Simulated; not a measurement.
# Ho4C4, PBEsol: a self-consistent calculation at fixed positions

Program: an electronic-structure code (development build), plane waves with its own PAW datasets. The cell is disordered. It was generated, and needn't be a real material.

## Input

Lengths are in Å, energies in eV and positions fractional. Keys for the starting density, mixing and convergence are left out.

```yaml
crystal:
  lattice:
    - [5.891083, -0.017972, -0.035861]
    - [-0.408505, 4.865919, 1.005291]
    - [-0.400687, -0.417219, 5.335432]
  atoms:
    - { symbol: Ho, position: [0.912209, 0.646053, 0.846321] }
    - { symbol: Ho, position: [0.34525, 0.369801, 0.159918] }
    - { symbol: Ho, position: [0.409639, 0.951823, 0.7601] }
    - { symbol: Ho, position: [0.706595, 0.895193, 0.295272] }
    - { symbol: C, position: [0.851471, 0.371734, 0.475072] }
    - { symbol: C, position: [0.946471, 0.157741, 0.797864] }
    - { symbol: C, position: [0.195564, 0.368485, 0.592721] }
    - { symbol: C, position: [0.531276, 0.454213, 0.662145] }
kpoints:
  mp_grid: { grid: [3, 4, 4], shift: [0.5, 0.0, 0.0] }
magnetization:
  spin_polarized: false
scf:
  occupations: { method: fermi_dirac }
  lower_state_search: "off"
hamiltonian:
  pseudopotentials: { kind: paw }
  xc: pbesol
basis:
  ecutwfc: 420
```

## Result

- Free energy: -45801.4534 eV per cell, -5725.1817 eV per atom (its zero depends on the PAW datasets)
- Energy extrapolated to zero smearing: -45800.2272 eV per cell
- Valence electrons: 100
- k-points at the start of the run: 26
- Spin: not polarised

Electrons near each atom are the smooth valence density's integral over a sphere (radii in Å: Ho 1.40, C 1.06). The spheres may overlap, only waves up to 11 Å⁻¹ are summed, and the values aren't ionic charges.

| Atom | Electrons |
|---|---|
| Ho 1 | 19.10 |
| Ho 2 | 18.96 |
| Ho 3 | 19.04 |
| Ho 4 | 18.99 |
| C 5 | 3.29 |
| C 6 | 3.36 |
| C 7 | 3.36 |
| C 8 | 3.35 |

Long-wave Fourier components of the smooth valence density, as its integral over the cell times exp(-iG·r), in electrons:

| h k l | d, Å | Re | Im |
|---|---|---|---|
| 1 0 0 | 5.855 | -12.0 | 3.62 |
| 0 0 1 | 5.308 | 8.85 | 7.83 |
| 0 1 0 | 4.928 | 2.01 | 8.46 |
| 1 0 -1 | 4.077 | -2.65 | -17.3 |
| 1 -1 0 | 3.921 | 6.46 | 0.85 |
| 0 1 1 | 3.859 | -19.7 | 4.68 |
| 1 0 1 | 3.802 | 8.55 | 2.66 |
| 1 1 0 | 3.636 | -36.6 | 14.6 |
| 0 1 -1 | 3.406 | 3.21 | -0.71 |
| 1 -1 -1 | 3.400 | -23.2 | 17.8 |
| 1 1 1 | 3.070 | 20.4 | 4.15 |
| 1 -1 1 | 2.954 | 30.5 | -37.1 |
| 1 1 -1 | 2.934 | -30.6 | 11.4 |
| 2 0 0 | 2.927 | -3.31 | 30.8 |

This state isn't known to be the ground state.
